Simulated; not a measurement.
# B2HfPtRh2, PBE: a self-consistent calculation at fixed positions

Program: an electronic-structure code (development build), plane waves with its own PAW datasets. The cell is a crystal's, with a point defect. It was generated, and needn't be a real material.

## Input

Lengths are in Å, energies in eV and positions fractional. Keys for the starting density, mixing and convergence are left out.

```yaml
crystal:
  lattice:
    - [5.43362, -0.050146, 0.03048]
    - [-2.760238, 4.705105, -0.080216]
    - [0.015814, -0.038927, 2.767291]
  atoms:
    - { symbol: B, position: [0.334055, 0.659699, 0.993653] }
    - { symbol: B, position: [0.673056, 0.337241, 0.017145] }
    - { symbol: Hf, position: [0.007033, 0.00997, 0.9922] }
    - { symbol: Pt, position: [0.501006, 0.999439, 0.506537] }
    - { symbol: Rh, position: [0.487543, 0.494281, 0.49634] }
    - { symbol: Rh, position: [0.002548, 0.505153, 0.488953] }
kpoints:
  mp_grid: { grid: [4, 4, 6], shift: [0.5, 0.0, 0.0] }
magnetization:
  spin_polarized: false
scf:
  occupations: { method: fermi_dirac, width: 0.0997 }
  lower_state_search: "off"
hamiltonian:
  pseudopotentials: { kind: paw }
  xc: pbe
basis:
  ecutwfc: 420
```

## Result

- Free energy: -41363.6603 eV per cell, -6893.9434 eV per atom (its zero depends on the PAW datasets)
- Energy extrapolated to zero smearing: -41363.5996 eV per cell
- Valence electrons: 84
- k-points at the start of the run: 48
- Spin: not polarised

Electrons near each atom are the smooth valence density's integral over a sphere (radii in Å: B 1.15, Hf 1.40, Pt 1.40, Rh 1.40). The spheres may overlap, only waves up to 11 Å⁻¹ are summed, and the values aren't ionic charges.

| Atom | Electrons |
|---|---|
| B 1 | 3.62 |
| B 2 | 3.52 |
| Hf 3 | 24.07 |
| Pt 4 | 17.71 |
| Rh 5 | 17.02 |
| Rh 6 | 17.06 |

Long-wave Fourier components of the smooth valence density, as its integral over the cell times exp(-iG·r), in electrons:

| h k l | d, Å | Re | Im |
|---|---|---|---|
| 1 -1 0 | 4.736 | 5.12 | 0.98 |
| 0 1 0 | 4.678 | 5.92 | -1.38 |
| 1 0 0 | 4.661 | 5.16 | -2.14 |
| 0 0 1 | 2.766 | -11.3 | 0.19 |
| 1 -2 0 | 2.726 | 8.67 | 1.77 |
| 2 -1 0 | 2.716 | 8.83 | -1.92 |
| 1 1 0 | 2.684 | 8.48 | -0.16 |
| 1 -1 1 | 2.414 | 21.9 | 0.80 |
| 0 1 -1 | 2.411 | 22.2 | -2.82 |
| 1 0 -1 | 2.384 | 21.7 | 0.13 |
| 1 0 1 | 2.374 | 21.9 | 0.10 |
| 2 -2 0 | 2.368 | 38.7 | 1.43 |
| 1 -1 -1 | 2.365 | 21.8 | -0.79 |
| 0 1 1 | 2.353 | 21.6 | 0.97 |

This state isn't known to be the ground state.
